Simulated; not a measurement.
# Ti2Cl4, PBE +U: a self-consistent calculation at fixed positions

Program: an electronic-structure code (development build), plane waves with its own PAW datasets. The cell is a crystal's, with a point defect. It was generated, and needn't be a real material.

## Input

Lengths are in Å, energies in eV and positions fractional. Keys for the starting density, mixing and convergence are left out.

```yaml
crystal:
  lattice:
    - [5.429919, 2.969768, -0.15477]
    - [-1.860015, 3.056443, -0.028998]
    - [-0.10375, -0.115142, 5.704913]
  atoms:
    - { symbol: Ti, position: [0.995349, 0.020283, 0.000505] }
    - { symbol: Cl, position: [0.502338, 0.502651, 0.008019] }
    - { symbol: Cl, position: [0.171204, 0.503033, 0.248515] }
    - { symbol: Ti, position: [0.678824, 0.006024, 0.249062] }
    - { symbol: Cl, position: [0.338213, 0.007396, 0.753438] }
    - { symbol: Cl, position: [0.836126, 0.493662, 0.757445] }
kpoints:
  mp_grid: { grid: [3, 5, 3], shift: [0.5, 0.5, 0.0] }
magnetization:
  spin_polarized: false
scf:
  occupations: { method: methfessel_paxton, width: 0.0135 }
  lower_state_search: "off"
hamiltonian:
  pseudopotentials: { kind: paw }
  xc: pbe
  hubbard:
    projectors: all-electron-ortho-atomic
    sites: [{ species: Ti, l: d, u_eff: 1.61 }]
basis:
  ecutwfc: 420
```

## Result

- Free energy: -9315.8994 eV per cell, -1552.6499 eV per atom (its zero depends on the PAW datasets)
- Energy extrapolated to zero smearing: -9315.8994 eV per cell
- Valence electrons: 52
- k-points at the start of the run: 23
- Spin: not polarised

Electrons near each atom are the smooth valence density's integral over a sphere (radii in Å: Ti 1.40, Cl 1.28). The spheres may overlap, only waves up to 11 Å⁻¹ are summed, and the values aren't ionic charges.

| Atom | Electrons |
|---|---|
| Ti 1 | 10.91 |
| Cl 2 | 6.40 |
| Cl 3 | 6.25 |
| Ti 4 | 10.73 |
| Cl 5 | 6.28 |
| Cl 6 | 6.31 |

Eigenvalues of the Hubbard occupation matrices (for one spin):

- Ti 1 3d: 0.10 0.15 0.20 0.43 0.46
- Ti 4 3d: 0.07 0.10 0.17 0.46 0.55

Long-wave Fourier components of the smooth valence density, as its integral over the cell times exp(-iG·r), in electrons:

| h k l | d, Å | Re | Im |
|---|---|---|---|
| 1 0 0 | 6.176 | 2.70 | 4.36 |
| 0 0 1 | 5.699 | 16.5 | -4.52 |
| 1 0 -1 | 4.300 | 0.15 | -0.83 |
| 1 0 1 | 4.085 | 7.87 | 2.38 |
| 0 1 0 | 3.574 | 7.81 | -1.56 |
| 1 -1 0 | 3.158 | 1.95 | 4.73 |
| 2 0 0 | 3.088 | 1.11 | -1.95 |
| 0 1 -1 | 3.053 | 3.63 | 2.79 |
| 1 1 0 | 3.032 | 2.53 | 3.00 |
| 0 1 1 | 3.003 | 3.87 | -4.61 |
| 0 0 2 | 2.849 | -6.66 | -0.58 |
| 2 0 -1 | 2.776 | 22.8 | -2.37 |
| 1 -1 -1 | 2.774 | -4.47 | -0.11 |
| 1 -1 1 | 2.750 | 23.6 | 2.25 |

This state isn't known to be the ground state.
